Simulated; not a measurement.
# Bi2IO4LuSb, a composed functional: a self-consistent calculation at fixed positions

Program: an electronic-structure code (development build), plane waves with its own PAW datasets. The cell is a crystal's, with a point defect. It was generated, and needn't be a real material.

## Input

Lengths are in Å, energies in eV and positions fractional. Keys for the starting density, mixing and convergence are left out.

```yaml
crystal:
  lattice:
    - [4.055779, 0.019063, 0.069262]
    - [0.019063, 4.10538, -0.044222]
    - [0.170753, -0.109021, 9.97492]
  atoms:
    - { symbol: Bi, position: [0.504157, 0.498017, 0.743683] }
    - { symbol: Bi, position: [0.501921, 0.511692, 0.257701] }
    - { symbol: I, position: [0.993471, 0.996498, 0.501078] }
    - { symbol: O, position: [0.497511, 0.998082, 0.859667] }
    - { symbol: O, position: [0.000583, 0.513788, 0.856124] }
    - { symbol: O, position: [0.507193, 0.006457, 0.138157] }
    - { symbol: O, position: [0.999929, 0.505318, 0.14013] }
    - { symbol: Lu, position: [0.987109, 0.009194, 0.999316] }
    - { symbol: Sb, position: [0.576967, 0.394924, 0.494435] }
kpoints:
  mp_grid: { grid: [5, 5, 2], shift: [0.5, 0.5, 0.5] }
magnetization:
  spin_polarized: false
scf:
  occupations: { method: fermi_dirac }
  lower_state_search: "off"
hamiltonian:
  pseudopotentials: { kind: paw }
  xc: { exchange: { pbe: 0.23, b88: 0.77 }, correlation: pbe }
total_charge: -1
basis:
  ecutwfc: 420
```

## Result

- Free energy: -55907.1712 eV per cell, -6211.9079 eV per atom (its zero depends on the PAW datasets)
- Energy extrapolated to zero smearing: -55907.1246 eV per cell
- Valence electrons: 112
- k-points at the start of the run: 25
- Spin: not polarised

Electrons near each atom are the smooth valence density's integral over a sphere (radii in Å: Bi 1.40, I 1.40, O 0.95, Lu 1.40, Sb 1.40). The spheres may overlap, only waves up to 11 Å⁻¹ are summed, and the values aren't ionic charges.

| Atom | Electrons |
|---|---|
| Bi 1 | 12.94 |
| Bi 2 | 12.97 |
| I 3 | 15.46 |
| O 4 | 5.62 |
| O 5 | 5.63 |
| O 6 | 5.62 |
| O 7 | 5.62 |
| Lu 8 | 22.72 |
| Sb 9 | 13.99 |

Long-wave Fourier components of the smooth valence density, as its integral over the cell times exp(-iG·r), in electrons:

| h k l | d, Å | Re | Im |
|---|---|---|---|
| 0 0 1 | 9.969 | 7.43 | -0.16 |
| 0 0 2 | 4.984 | 19.9 | 0.95 |
| 0 1 0 | 4.104 | 3.21 | -6.51 |
| 1 0 0 | 4.054 | 2.09 | 7.71 |
| 0 1 -1 | 3.825 | 16.5 | 4.94 |
| 1 0 1 | 3.801 | 17.7 | -3.23 |
| 0 1 1 | 3.766 | 16.8 | 5.73 |
| 1 0 -1 | 3.711 | 17.0 | -4.22 |
| 0 0 3 | 3.323 | -17.1 | -1.06 |
| 0 1 -2 | 3.203 | 38.2 | -6.58 |
| 1 0 2 | 3.199 | 36.4 | 5.18 |
| 0 1 2 | 3.135 | 37.3 | -7.69 |
| 1 0 -2 | 3.093 | 35.5 | 6.52 |
| 1 1 0 | 2.899 | 32.6 | 2.60 |

This state isn't known to be the ground state.
